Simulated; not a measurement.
# Se4K2Nb2, r2SCAN: a self-consistent calculation at fixed positions

Program: an electronic-structure code (development build), plane waves with its own PAW datasets. The cell is a known structure type with other elements put in, at an estimated volume. It was generated, and needn't be a real material.

## Input

Lengths are in Å, energies in eV and positions fractional. Keys for the starting density, mixing and convergence are left out.

```yaml
crystal:
  lattice:
    - [1.755412, 3.040458, 0.0]
    - [-1.755412, 3.040458, 0.0]
    - [0.0, 0.0, 17.024089]
  atoms:
    - { symbol: Se, position: [0.3333, 0.3334, 0.153] }
    - { symbol: Se, position: [0.6666, 0.6667, 0.653] }
    - { symbol: Se, position: [0.3333, 0.3334, 0.347] }
    - { symbol: Se, position: [0.6667, 0.6667, 0.847] }
    - { symbol: K, position: [0.0, 0.0, 0.0] }
    - { symbol: K, position: [0.0, 0.0, 0.5] }
    - { symbol: Nb, position: [0.0, 0.0, 0.25] }
    - { symbol: Nb, position: [0.0, 0.0, 0.75] }
kpoints:
  mp_grid: { grid: [6, 6, 1], shift: [0.0, 0.0, 0.0] }
magnetization:
  spin_polarized: false
scf:
  occupations: { method: methfessel_paxton, width: 0.1112 }
  lower_state_search: "off"
hamiltonian:
  pseudopotentials: { kind: paw }
  xc: r2scan
basis:
  ecutwfc: 500
```

## Result

- Free energy: -34133.9275 eV per cell, -4266.7409 eV per atom (its zero depends on the PAW datasets)
- Energy extrapolated to zero smearing: -34133.9275 eV per cell
- Valence electrons: 108
- k-points at the start of the run: 13
- Spin: not polarised

Electrons near each atom are the smooth valence density's integral over a sphere (radii in Å: Se 1.40, K 1.40, Nb 1.40). The spheres may overlap, only waves up to 11 Å⁻¹ are summed, and the values aren't ionic charges.

| Atom | Electrons |
|---|---|
| Se 1 | 15.26 |
| Se 2 | 15.26 |
| Se 3 | 15.26 |
| Se 4 | 15.26 |
| K 5 | 7.89 |
| K 6 | 7.89 |
| Nb 7 | 11.34 |
| Nb 8 | 11.34 |

Long-wave Fourier components of the smooth valence density, as its integral over the cell times exp(-iG·r), in electrons:

| h k l | d, Å | Re | Im |
|---|---|---|---|
| 0 0 2 | 8.512 | -28.5 | 0.00 |
| 0 0 4 | 4.256 | -9.14 | 0.00 |
| 0 1 0 | 3.041 | 1.88 | 0.01 |
| 1 0 0 | 3.041 | 1.88 | 0.00 |
| 1 1 0 | 3.041 | 1.88 | 0.00 |
| 0 1 1 | 2.993 | -30.9 | 0.01 |
| 0 1 -1 | 2.993 | 30.9 | -0.01 |
| 1 0 1 | 2.993 | -30.9 | 0.00 |
| 1 0 -1 | 2.993 | 30.9 | 0.01 |
| 1 1 1 | 2.993 | 30.9 | 0.00 |
| 1 1 -1 | 2.993 | -30.9 | 0.01 |
| 0 1 2 | 2.863 | 4.20 | 0.00 |
| 0 1 -2 | 2.863 | 4.20 | 0.00 |
| 1 0 2 | 2.863 | 4.19 | 0.01 |

This state isn't known to be the ground state.
